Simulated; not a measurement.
# K2P2Mn2, PBE +U with spin-orbit coupling: a self-consistent calculation at fixed positions

Program: an electronic-structure code (development build), plane waves with its own PAW datasets. The cell matches entry 1521902 of the Crystallography Open Database, at 0.993 times its volume per atom.

## Input

Lengths are in Å, energies in eV and positions fractional. Keys for the starting density, mixing and convergence are left out.

```yaml
crystal:
  lattice:
    - [4.224892, 0.0, 0.0]
    - [0.0, 4.224892, 0.0]
    - [0.0, 0.0, 7.59886]
  atoms:
    - { symbol: K, position: [0.0, 0.5, 0.644] }
    - { symbol: K, position: [0.5, 0.0, 0.356] }
    - { symbol: P, position: [0.0, 0.5, 0.182] }
    - { symbol: P, position: [0.5, 0.0, 0.818] }
    - { symbol: Mn, position: [0.0, 0.0, 0.0], spin: 4.5, spin_axis: [0.83067, 0.47048, -0.29772] }
    - { symbol: Mn, position: [0.5, 0.5, 0.0], spin: 4.5, spin_axis: [0.40208, -0.77665, 0.48492] }
kpoints:
  mp_grid: { grid: [4, 4, 3], shift: [0.0, 0.0, 0.5] }
magnetization:
  noncollinear: true
  spin_orbit: true
scf:
  occupations: { method: fermi_dirac }
hamiltonian:
  pseudopotentials: { kind: paw_fr }
  xc: pbe
  hubbard:
    sites: [{ species: Mn, l: d, u_eff: 2.18 }]
    projectors: all-electron-ortho-atomic
basis:
  ecutwfc: 420
```

## Result

- Free energy: -12385.7966 eV per cell, -2064.2994 eV per atom (its zero depends on the PAW datasets)
- Energy extrapolated to zero smearing: -12385.7963 eV per cell
- Valence electrons: 58
- k-points at the start of the run: 48
- Spin: spinor wavefunctions
- Total spin moment of the cell: about (0.0, 0.0, 0.0) μB

Electrons near each atom are the smooth valence density's integral over a sphere (radii in Å: K 1.40, P 1.39, Mn 1.40). The spheres may overlap, only waves up to 11 Å⁻¹ are summed, and the values aren't ionic charges. The spin moments are the program's own, under a smooth weight round each atom that overlaps its neighbours', so an atom can show some of a neighbour's spin and they needn't add up to the total.

| Atom | Electrons | Spin moment (x, y, z), μB |
|---|---|---|
| K 1 | 7.88 | 0.00, 0.00, 0.00 |
| K 2 | 7.88 | 0.00, 0.00, 0.00 |
| P 3 | 4.62 | 0.00, 0.00, 0.00 |
| P 4 | 4.62 | 0.00, 0.00, 0.00 |
| Mn 5 | 14.18 | -0.01, -0.04, -3.83 |
| Mn 6 | 14.18 | 0.01, 0.04, 3.83 |

Eigenvalues of the Hubbard occupation matrices (spin and orbital together):

- Mn 5 3d: 0.06 0.13 0.14 0.14 0.14 0.97 0.97 0.98 0.98 0.98
- Mn 6 3d: 0.06 0.13 0.14 0.14 0.14 0.97 0.97 0.98 0.98 0.98

Long-wave Fourier components of the smooth valence density, as its integral over the cell times exp(-iG·r), in electrons:

| h k l | d, Å | Re | Im |
|---|---|---|---|
| 0 0 1 | 7.599 | 21.8 | 0.00 |
| 0 0 2 | 3.799 | 16.6 | 0.00 |
| 0 1 1 | 3.692 | 0.00 | -4.40 |
| 0 1 -1 | 3.692 | 0.00 | 4.40 |
| 1 0 1 | 3.692 | 0.00 | 4.40 |
| 1 0 -1 | 3.692 | 0.00 | -4.40 |
| 1 1 0 | 2.987 | 6.82 | 0.00 |
| 1 -1 0 | 2.987 | 6.82 | 0.00 |
| 0 1 2 | 2.825 | 0.00 | 11.6 |
| 0 1 -2 | 2.825 | 0.00 | -11.6 |
| 1 0 2 | 2.825 | 0.00 | -11.6 |
| 1 0 -2 | 2.825 | 0.00 | 11.6 |
| 1 1 1 | 2.780 | 24.3 | 0.00 |
| 1 1 -1 | 2.780 | 24.3 | 0.00 |

This state isn't known to be the ground state.
